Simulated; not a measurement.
# F10As2, a composed functional: a self-consistent calculation at fixed positions

Program: an electronic-structure code (development build), plane waves with its own PAW datasets. The cell is strained, with displaced atoms. It was generated, and needn't be a real material.

## Input

Lengths are in Å, energies in eV and positions fractional. Keys for the starting density, mixing and convergence are left out.

```yaml
crystal:
  lattice:
    - [2.934022, 5.001054, 0.019142]
    - [-2.857189, 4.956694, 0.059552]
    - [-0.044913, 0.050496, 6.281516]
  atoms:
    - { symbol: F, position: [0.309496, 0.34325, 0.997875] }
    - { symbol: F, position: [0.671328, 0.670087, 0.482883] }
    - { symbol: F, position: [0.336876, 0.345682, 0.521686] }
    - { symbol: F, position: [0.67471, 0.666279, 0.004716] }
    - { symbol: F, position: [0.132939, 0.173252, 0.262087] }
    - { symbol: F, position: [0.837214, 0.334167, 0.7441] }
    - { symbol: F, position: [0.656034, 0.168523, 0.271743] }
    - { symbol: F, position: [0.841084, 0.82443, 0.754867] }
    - { symbol: F, position: [0.182602, 0.650258, 0.258368] }
    - { symbol: F, position: [0.325786, 0.836521, 0.756711] }
    - { symbol: As, position: [0.347328, 0.324216, 0.262565] }
    - { symbol: As, position: [0.663259, 0.65367, 0.743209] }
kpoints:
  mp_grid: { grid: [4, 4, 3], shift: [0.5, 0.0, 0.5] }
magnetization:
  spin_polarized: false
scf:
  occupations: { method: fermi_dirac }
  lower_state_search: "off"
hamiltonian:
  pseudopotentials: { kind: paw }
  xc: { exchange: { b88: 0.9, slater: 0.1 }, correlation: lda }
basis:
  ecutwfc: 420
```

## Result

- Free energy: -17941.4262 eV per cell, -1495.1188 eV per atom (its zero depends on the PAW datasets)
- Energy extrapolated to zero smearing: -17941.4262 eV per cell
- Valence electrons: 100
- k-points at the start of the run: 24
- Spin: not polarised

Electrons near each atom are the smooth valence density's integral over a sphere (radii in Å: F 0.96, As 1.40). The spheres may overlap, only waves up to 11 Å⁻¹ are summed, and the values aren't ionic charges.

| Atom | Electrons |
|---|---|
| F 1 | 6.81 |
| F 2 | 6.84 |
| F 3 | 6.86 |
| F 4 | 6.85 |
| F 5 | 6.68 |
| F 6 | 6.87 |
| F 7 | 6.91 |
| F 8 | 6.75 |
| F 9 | 6.86 |
| F 10 | 6.76 |
| As 11 | 18.46 |
| As 12 | 18.20 |

Long-wave Fourier components of the smooth valence density, as the integral over the cell of the density times exp(-iG·r), in electrons:

| h k l | d, Å | Re | Im |
|---|---|---|---|
| 0 0 1 | 6.280 | -2.96 | 0.20 |
| 1 0 0 | 5.040 | -17.6 | 0.15 |
| 1 1 0 | 4.978 | -17.0 | -0.38 |
| 0 1 0 | 4.972 | -20.5 | -0.65 |
| 1 0 -1 | 3.939 | 28.7 | -1.36 |
| 0 1 1 | 3.937 | -28.2 | 0.95 |
| 1 1 1 | 3.932 | 27.6 | -1.26 |
| 1 0 1 | 3.922 | -25.4 | 0.55 |
| 1 1 -1 | 3.871 | -29.2 | -1.43 |
| 0 1 -1 | 3.860 | 28.9 | 2.47 |
| 0 0 2 | 3.140 | -30.6 | 3.53 |
| 2 1 0 | 2.899 | 29.8 | -3.95 |
| 1 -1 0 | 2.895 | 29.4 | 0.32 |
| 1 2 0 | 2.860 | 29.3 | -0.55 |

This state isn't known to be the ground state.
